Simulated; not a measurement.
# Be8Fe4, PBE: a self-consistent calculation at fixed positions

Program: an electronic-structure code (development build), plane waves with its own PAW datasets. The cell is disordered. It was generated, and needn't be a real material.

## Input

Lengths are in Å, energies in eV and positions fractional. Keys for the starting density, mixing and convergence are left out.

```yaml
crystal:
  lattice:
    - [4.286687, 0.341314, 0.803419]
    - [0.360493, 4.347614, -1.267244]
    - [-3.215427, 0.357863, 5.18361]
  atoms:
    - { symbol: Be, position: [0.301437, 0.974106, 0.981334] }
    - { symbol: Be, position: [0.236449, 0.721058, 0.429969] }
    - { symbol: Be, position: [0.065638, 0.610876, 0.928371] }
    - { symbol: Be, position: [0.445252, 0.761536, 0.226043] }
    - { symbol: Be, position: [0.84824, 0.760635, 0.161423] }
    - { symbol: Be, position: [0.56437, 0.182291, 0.339127] }
    - { symbol: Be, position: [0.481728, 0.971295, 0.730983] }
    - { symbol: Be, position: [0.902389, 0.17087, 0.852967] }
    - { symbol: Fe, position: [0.063108, 0.276555, 0.577923] }
    - { symbol: Fe, position: [0.553404, 0.361479, 0.019609] }
    - { symbol: Fe, position: [0.844276, 0.806449, 0.554268] }
    - { symbol: Fe, position: [0.581253, 0.484941, 0.673184] }
kpoints:
  mp_grid: { grid: [5, 4, 3], shift: [0.0, 0.0, 0.0] }
magnetization:
  spin_polarized: false
scf:
  occupations: { method: fermi_dirac }
  lower_state_search: "off"
hamiltonian:
  pseudopotentials: { kind: paw }
  xc: pbe
basis:
  ecutwfc: 420
```

## Result

- Free energy: -18657.3046 eV per cell, -1554.7754 eV per atom (its zero depends on the PAW datasets)
- Energy extrapolated to zero smearing: -18657.1222 eV per cell
- Valence electrons: 80
- k-points at the start of the run: 31
- Spin: not polarised

Electrons near each atom are the smooth valence density's integral over a sphere (radii in Å: Be 1.31, Fe 1.40). The spheres may overlap, only waves up to 11 Å⁻¹ are summed, and the values aren't ionic charges.

| Atom | Electrons |
|---|---|
| Be 1 | 2.69 |
| Be 2 | 2.69 |
| Be 3 | 2.60 |
| Be 4 | 3.01 |
| Be 5 | 2.36 |
| Be 6 | 2.37 |
| Be 7 | 2.78 |
| Be 8 | 2.85 |
| Fe 9 | 16.05 |
| Fe 10 | 16.25 |
| Fe 11 | 16.35 |
| Fe 12 | 16.43 |

Long-wave Fourier components of the smooth valence density, as its integral over the cell times exp(-iG·r), in electrons:

| h k l | d, Å | Re | Im |
|---|---|---|---|
| 0 0 1 | 5.596 | -16.3 | 21.5 |
| 0 1 0 | 4.428 | -17.3 | -9.68 |
| 1 0 0 | 4.088 | -5.36 | 15.6 |
| 1 0 -1 | 4.023 | -16.6 | -5.24 |
| 0 1 -1 | 3.870 | -7.84 | 0.07 |
| 1 1 -1 | 3.263 | 9.32 | 4.56 |
| 0 1 1 | 3.176 | -0.96 | -16.9 |
| 1 1 0 | 3.041 | 7.46 | 0.85 |
| 1 -1 0 | 2.968 | 24.6 | -8.83 |
| 1 0 1 | 2.866 | -25.4 | -3.55 |
| 1 0 -2 | 2.800 | -1.12 | 5.50 |
| 0 0 2 | 2.798 | 18.6 | -26.7 |
| 1 -1 -1 | 2.756 | -12.1 | -26.1 |
| 1 1 -2 | 2.639 | 0.62 | 10.3 |

This state isn't known to be the ground state.
